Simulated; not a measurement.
# Gd4O4, a composed functional: a self-consistent calculation at fixed positions

Program: an electronic-structure code (development build), plane waves with its own PAW datasets. The cell is disordered. It was generated, and needn't be a real material.

## Input

Lengths are in Å, energies in eV and positions fractional. Keys for the starting density, mixing and convergence are left out.

```yaml
crystal:
  lattice:
    - [6.13049, -0.450277, -0.587527]
    - [-1.056433, 5.372207, -1.314267]
    - [-0.437582, -0.630653, 5.328157]
  atoms:
    - { symbol: Gd, position: [0.619779, 0.242153, 0.782182] }
    - { symbol: Gd, position: [0.151288, 0.777194, 0.327493] }
    - { symbol: Gd, position: [0.388102, 0.327773, 0.255814] }
    - { symbol: Gd, position: [0.876991, 0.193496, 0.322553] }
    - { symbol: O, position: [0.609382, 0.8142, 0.435192] }
    - { symbol: O, position: [0.718984, 0.691814, 0.157883] }
    - { symbol: O, position: [0.989267, 0.574045, 0.79766] }
    - { symbol: O, position: [0.802876, 0.641397, 0.504104] }
kpoints:
  mp_grid: { grid: [3, 4, 4], shift: [0.5, 0.0, 0.5] }
magnetization:
  spin_polarized: false
scf:
  occupations: { method: fermi_dirac }
  lower_state_search: "off"
hamiltonian:
  pseudopotentials: { kind: paw }
  xc: { exchange: rpw86, correlation: pbe }
basis:
  ecutwfc: 420
```

## Result

- Free energy: -39843.2189 eV per cell, -4980.4024 eV per atom (its zero depends on the PAW datasets)
- Energy extrapolated to zero smearing: -39842.3201 eV per cell
- Valence electrons: 96
- k-points at the start of the run: 24
- Spin: not polarised

Electrons near each atom are the smooth valence density's integral over a sphere (radii in Å: Gd 1.40, O 0.95). The spheres may overlap, only waves up to 11 Å⁻¹ are summed, and the values aren't ionic charges.

| Atom | Electrons |
|---|---|
| Gd 1 | 15.95 |
| Gd 2 | 15.88 |
| Gd 3 | 16.00 |
| Gd 4 | 15.95 |
| O 5 | 5.52 |
| O 6 | 5.51 |
| O 7 | 5.43 |
| O 8 | 5.45 |

Long-wave Fourier components of the smooth valence density, as its integral over the cell times exp(-iG·r), in electrons:

| h k l | d, Å | Re | Im |
|---|---|---|---|
| 1 0 0 | 5.790 | -0.90 | 13.4 |
| 0 1 0 | 5.059 | -6.80 | -9.76 |
| 0 0 1 | 4.905 | -16.4 | -26.9 |
| 1 -1 0 | 4.575 | -7.56 | -15.0 |
| 0 1 -1 | 4.480 | -9.13 | -4.72 |
| 1 0 -1 | 4.353 | 7.36 | 5.62 |
| 1 -1 1 | 3.600 | 11.2 | -20.0 |
| 1 1 -1 | 3.489 | -1.09 | 12.4 |
| 1 0 1 | 3.333 | -16.9 | -7.53 |
| 1 1 0 | 3.333 | 8.46 | 15.7 |
| 1 -1 -1 | 3.138 | -7.46 | 11.5 |
| 0 1 1 | 2.996 | 0.90 | -9.03 |
| 2 -1 0 | 2.934 | -22.1 | 2.64 |
| 2 0 0 | 2.895 | -2.85 | -2.40 |

This state isn't known to be the ground state.
